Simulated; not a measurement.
# HoFe3B2, PBE: a self-consistent calculation at fixed positions

Program: an electronic-structure code (development build), plane waves with its own PAW datasets. The cell is a known structure type with other elements put in, then strained and with its atoms displaced. It was generated, and needn't be a real material.

## Input

Lengths are in Å, energies in eV and positions fractional. Keys for the starting density, mixing and convergence are left out.

```yaml
crystal:
  lattice:
    - [2.543478, 4.348022, -0.008044]
    - [-2.517523, 4.333037, -0.011349]
    - [0.001961, -0.006643, 2.980312]
  atoms:
    - { symbol: Ho, position: [0.032447, 0.013439, 0.075971] }
    - { symbol: Fe, position: [0.488852, 0.546906, 0.475379] }
    - { symbol: Fe, position: [0.495045, 0.005877, 0.537948] }
    - { symbol: Fe, position: [0.995203, 0.504192, 0.501821] }
    - { symbol: B, position: [0.325424, 0.336705, 0.020137] }
    - { symbol: B, position: [0.665883, 0.678661, 0.033788] }
kpoints:
  mp_grid: { grid: [4, 4, 6], shift: [0.5, 0.0, 0.5] }
magnetization:
  spin_polarized: true
scf:
  occupations: { method: fermi_dirac }
hamiltonian:
  pseudopotentials: { kind: paw }
  xc: pbe
basis:
  ecutwfc: 420
```

## Result

- Free energy: -25073.8028 eV per cell, -4178.9671 eV per atom (its zero depends on the PAW datasets)
- Energy extrapolated to zero smearing: -25073.6812 eV per cell
- Valence electrons: 75
- k-points at the start of the run: 48
- Spin: collinear
- Total spin moment of the cell: about 6.5 μB

Electrons near each atom are the smooth valence density's integral over a sphere (radii in Å: Ho 1.40, Fe 1.40, B 1.15). The spheres may overlap, only waves up to 11 Å⁻¹ are summed, and the values aren't ionic charges. The spin moments are the program's own, from other spheres that don't overlap.

| Atom | Electrons | Spin moment, μB |
|---|---|---|
| Ho 1 | 19.20 | 3.70 |
| Fe 2 | 16.52 | 1.01 |
| Fe 3 | 16.54 | 1.06 |
| Fe 4 | 16.49 | 0.82 |
| B 5 | 3.08 | -0.07 |
| B 6 | 3.32 | -0.05 |

Long-wave Fourier components of the smooth valence density, as its integral over the cell times exp(-iG·r), in electrons:

| h k l | d, Å | Re | Im |
|---|---|---|---|
| 1 0 0 | 4.383 | 0.78 | -4.40 |
| 0 1 0 | 4.361 | 1.61 | 2.49 |
| 1 1 0 | 4.340 | -0.22 | -7.70 |
| 0 0 1 | 2.980 | -19.1 | -5.64 |
| 1 -1 0 | 2.530 | 2.80 | 1.11 |
| 2 1 0 | 2.518 | 2.20 | -4.00 |
| 1 2 0 | 2.506 | 3.98 | 0.91 |
| 1 0 -1 | 2.466 | 19.8 | 4.35 |
| 0 1 -1 | 2.465 | 18.9 | -2.29 |
| 1 0 1 | 2.463 | 17.7 | -7.12 |
| 1 1 -1 | 2.462 | 20.9 | 8.25 |
| 0 1 1 | 2.457 | 19.2 | -4.95 |
| 1 1 1 | 2.452 | 16.9 | -9.53 |
| 2 0 0 | 2.192 | 35.8 | -1.76 |

This state isn't known to be the ground state. An open f shell has many self-consistent states, and a run often ends in a higher one.
